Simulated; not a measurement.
# Tl6Se6As2, a composed functional: a self-consistent calculation at fixed positions

Program: an electronic-structure code (development build), plane waves with its own PAW datasets. The cell is a slab in vacuum. It was generated, and needn't be a real material.

## Input

Lengths are in Å, energies in eV and positions fractional. Keys for the starting density, mixing and convergence are left out.

```yaml
crystal:
  lattice:
    - [5.961388, 0.0, 0.0]
    - [-1.57081, 5.942194, 0.0]
    - [0.0, 0.0, 25.84851689]
  atoms:
    - { symbol: Tl, position: [0.282636, 0.894907, 0.46006931] }
    - { symbol: Tl, position: [0.879298, 0.487497, 0.67087956] }
    - { symbol: Tl, position: [0.884771, 0.262224, 0.46151126] }
    - { symbol: Tl, position: [0.488342, 0.87789, 0.67116102] }
    - { symbol: Tl, position: [0.132131, 0.125177, 0.32883898] }
    - { symbol: Tl, position: [0.72497, 0.72358, 0.54248858] }
    - { symbol: Se, position: [0.936602, 0.557979, 0.34394114] }
    - { symbol: Se, position: [0.541523, 0.149408, 0.5570666] }
    - { symbol: Se, position: [0.557859, 0.940204, 0.34232585] }
    - { symbol: Se, position: [0.162523, 0.530947, 0.55698159] }
    - { symbol: Se, position: [0.400083, 0.391367, 0.42519082] }
    - { symbol: Se, position: [0.017597, 0.001324, 0.63747522] }
    - { symbol: As, position: [0.601535, 0.607084, 0.36443638] }
    - { symbol: As, position: [0.223773, 0.212127, 0.5764517] }
kpoints:
  mp_grid: { grid: [3, 3, 1], shift: [0.5, 0.5, 0.0] }
magnetization:
  spin_polarized: false
scf:
  occupations: { method: fermi_dirac }
  lower_state_search: "off"
hamiltonian:
  pseudopotentials: { kind: paw }
  xc:
    exchange: { pbe: { weight: 1.0, kappa: 0.874, mu: 0.162 } }
    correlation: pbe
efield:
  axis: 3
  dipole_correction: true
  amplitude: -0.024
basis:
  ecutwfc: 420
```

## Result

- Free energy: -110379.1277 eV per cell, -7884.2234 eV per atom (its zero depends on the PAW datasets)
- Energy extrapolated to zero smearing: -110379.0287 eV per cell
- Valence electrons: 204
- k-points at the start of the run: 5
- Spin: not polarised

Electrons near each atom are the smooth valence density's integral over a sphere (radii in Å: Tl 1.40, Se 1.40, As 1.40). The spheres may overlap, only waves up to 11 Å⁻¹ are summed, and the values aren't ionic charges.

| Atom | Electrons |
|---|---|
| Tl 1 | 11.17 |
| Tl 2 | 11.13 |
| Tl 3 | 11.18 |
| Tl 4 | 11.15 |
| Tl 5 | 11.16 |
| Tl 6 | 11.19 |
| Se 7 | 15.09 |
| Se 8 | 15.24 |
| Se 9 | 15.05 |
| Se 10 | 15.16 |
| Se 11 | 15.10 |
| Se 12 | 15.09 |
| As 13 | 14.58 |
| As 14 | 14.83 |

Long-wave Fourier components of the smooth valence density, as the integral over the cell of the density times exp(-iG·r), in electrons:

| h k l | d, Å | Re | Im |
|---|---|---|---|
| 0 0 1 | 25.849 | -151 | -6.39 |
| 0 0 2 | 12.924 | 36.8 | 2.89 |
| 0 0 3 | 8.616 | 45.5 | 11.9 |
| 0 0 4 | 6.462 | -48.0 | -28.7 |
| 0 1 0 | 5.942 | 0.85 | -6.68 |
| 0 1 1 | 5.791 | 5.88 | 22.4 |
| 0 1 -1 | 5.791 | -1.58 | -0.69 |
| 1 0 0 | 5.763 | -3.80 | -7.09 |
| 1 0 1 | 5.625 | 10.7 | 22.8 |
| 1 0 -1 | 5.625 | 1.03 | -1.66 |
| 0 1 2 | 5.399 | -15.1 | -36.9 |
| 0 1 -2 | 5.399 | 0.46 | 0.55 |
| 1 0 2 | 5.264 | -18.6 | -35.7 |
| 1 0 -2 | 5.264 | 0.17 | 2.70 |

This state isn't known to be the ground state.
